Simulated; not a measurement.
# Re2O4, PBE +U: a self-consistent calculation at fixed positions

Program: an electronic-structure code (development build), plane waves with its own PAW datasets. The cell is a known structure type with other elements put in, at an estimated volume. It was generated, and needn't be a real material.

## Input

Lengths are in Å, energies in eV and positions fractional. Keys for the starting density, mixing and convergence are left out.

```yaml
crystal:
  lattice:
    - [4.66459563, 0.0, 0.0]
    - [0.0, 4.66459563, 0.0]
    - [0.0, 0.0, 3.06627976]
  symmetry: { detect: false, time_reversal: true }
  atoms:
    - { symbol: Re, position: [0.0, 0.0, 0.0], spin: 3.0 }
    - { symbol: Re, position: [0.5, 0.5, 0.5], spin: 3.0 }
    - { symbol: O, position: [0.304, 0.304, 0.0] }
    - { symbol: O, position: [0.696, 0.696, 0.0] }
    - { symbol: O, position: [0.804, 0.196, 0.5] }
    - { symbol: O, position: [0.196, 0.804, 0.5] }
kpoints:
  mp_grid: { grid: [4, 4, 6], shift: [0.0, 0.0, 0.0] }
magnetization:
  spin_polarized: true
scf:
  occupations: { method: fermi_dirac }
hamiltonian:
  pseudopotentials: { kind: paw }
  xc: pbe
  hubbard:
    projectors: all-electron-ortho-atomic
    sites: [{ species: Re, l: d, u_eff: 1.65 }]
basis:
  ecutwfc: 420
```

## Result

- Free energy: -24000.2861 eV per cell, -4000.0477 eV per atom (its zero depends on the PAW datasets)
- Energy extrapolated to zero smearing: -24000.2686 eV per cell
- Valence electrons: 54
- k-points at the start of the run: 52
- Spin: collinear
- Total spin moment of the cell: about 0.0 μB

Electrons near each atom are the smooth valence density's integral over a sphere (radii in Å: Re 1.40, O 0.95). The spheres may overlap, only waves up to 11 Å⁻¹ are summed, and the values aren't ionic charges. The spin moments are the program's own, from other spheres that don't overlap.

| Atom | Electrons | Spin moment, μB |
|---|---|---|
| Re 1 | 14.13 | 1.24 |
| Re 2 | 14.13 | -1.24 |
| O 3 | 5.83 | -0.06 |
| O 4 | 5.83 | -0.06 |
| O 5 | 5.83 | 0.06 |
| O 6 | 5.83 | 0.06 |

Long-wave Fourier components of the smooth valence density, as its integral over the cell times exp(-iG·r), in electrons:

| h k l | d, Å | Re | Im |
|---|---|---|---|
| 1 1 0 | 3.298 | 19.7 | 0.00 |
| 1 -1 0 | 3.298 | 19.7 | 0.00 |
| 0 1 1 | 2.562 | 8.29 | 0.00 |
| 0 1 -1 | 2.562 | 8.29 | 0.00 |
| 1 0 1 | 2.562 | 8.29 | 0.00 |
| 1 0 -1 | 2.562 | 8.29 | 0.00 |
| 0 2 0 | 2.332 | 0.69 | 0.00 |
| 2 0 0 | 2.332 | 0.69 | 0.00 |
| 1 1 1 | 2.246 | -12.4 | 0.00 |
| 1 1 -1 | 2.246 | -12.4 | 0.00 |
| 1 -1 1 | 2.246 | 12.4 | 0.00 |
| 1 -1 -1 | 2.246 | 12.4 | 0.00 |
| 1 2 0 | 2.086 | 7.60 | 0.00 |
| 1 -2 0 | 2.086 | -7.60 | 0.00 |

This state isn't known to be the ground state.
